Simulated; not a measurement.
# O4Cl2Cd2Bi2, PBE: a self-consistent calculation at fixed positions

Program: an electronic-structure code (development build), plane waves with its own PAW datasets. The cell is disordered. It was generated, and needn't be a real material.

## Input

Lengths are in Å, energies in eV and positions fractional. Keys for the starting density, mixing and convergence are left out.

```yaml
crystal:
  lattice:
    - [5.969341, 0.312544, -0.165716]
    - [-0.312716, 5.578352, 1.5597]
    - [-0.186441, -0.441199, 5.868593]
  atoms:
    - { symbol: O, position: [0.063444, 0.184094, 0.330382] }
    - { symbol: O, position: [0.720046, 0.457743, 0.435833] }
    - { symbol: O, position: [0.792143, 0.931507, 0.467163] }
    - { symbol: O, position: [0.405175, 0.179182, 0.43401] }
    - { symbol: Cl, position: [0.896731, 0.597835, 0.748876] }
    - { symbol: Cl, position: [0.960748, 0.724918, 0.216296] }
    - { symbol: Cd, position: [0.442501, 0.72892, 0.119568] }
    - { symbol: Cd, position: [0.360102, 0.534623, 0.651354] }
    - { symbol: Bi, position: [0.672023, 0.23836, 0.076898] }
    - { symbol: Bi, position: [0.069185, 0.062463, 0.794842] }
kpoints:
  mp_grid: { grid: [3, 3, 3], shift: [0.0, 0.5, 0.0] }
magnetization:
  spin_polarized: false
scf:
  occupations: { method: fermi_dirac }
  lower_state_search: "off"
hamiltonian:
  pseudopotentials: { kind: paw }
  xc: pbe
basis:
  ecutwfc: 420
```

## Result

- Free energy: -45716.6962 eV per cell, -4571.6696 eV per atom (its zero depends on the PAW datasets)
- Energy extrapolated to zero smearing: -45716.5802 eV per cell
- Valence electrons: 108
- k-points at the start of the run: 14
- Spin: not polarised

Electrons near each atom are the smooth valence density's integral over a sphere (radii in Å: O 0.95, Cl 1.28, Cd 1.40, Bi 1.40). The spheres may overlap, only waves up to 11 Å⁻¹ are summed, and the values aren't ionic charges.

| Atom | Electrons |
|---|---|
| O 1 | 5.26 |
| O 2 | 5.31 |
| O 3 | 5.30 |
| O 4 | 5.26 |
| Cl 5 | 6.13 |
| Cl 6 | 6.09 |
| Cd 7 | 18.55 |
| Cd 8 | 18.50 |
| Bi 9 | 12.54 |
| Bi 10 | 12.51 |

Long-wave Fourier components of the smooth valence density, as its integral over the cell times exp(-iG·r), in electrons:

| h k l | d, Å | Re | Im |
|---|---|---|---|
| 1 0 0 | 5.968 | -11.3 | -3.69 |
| 0 0 1 | 5.761 | -0.46 | -2.06 |
| 0 1 0 | 5.686 | -8.69 | 4.26 |
| 0 1 1 | 4.517 | 10.8 | -1.38 |
| 1 0 -1 | 4.280 | -17.5 | -5.91 |
| 1 1 0 | 4.120 | 25.8 | -4.08 |
| 1 -1 0 | 4.114 | 10.8 | 12.8 |
| 1 0 1 | 4.022 | 8.13 | 13.6 |
| 0 1 -1 | 3.698 | 4.47 | 13.3 |
| 1 -1 -1 | 3.687 | -13.9 | -13.1 |
| 1 1 1 | 3.522 | 1.53 | -6.65 |
| 1 1 -1 | 3.203 | 16.2 | -16.7 |
| 1 -1 1 | 3.088 | -17.0 | 15.6 |
| 2 0 0 | 2.984 | 9.19 | 16.0 |

This state isn't known to be the ground state.
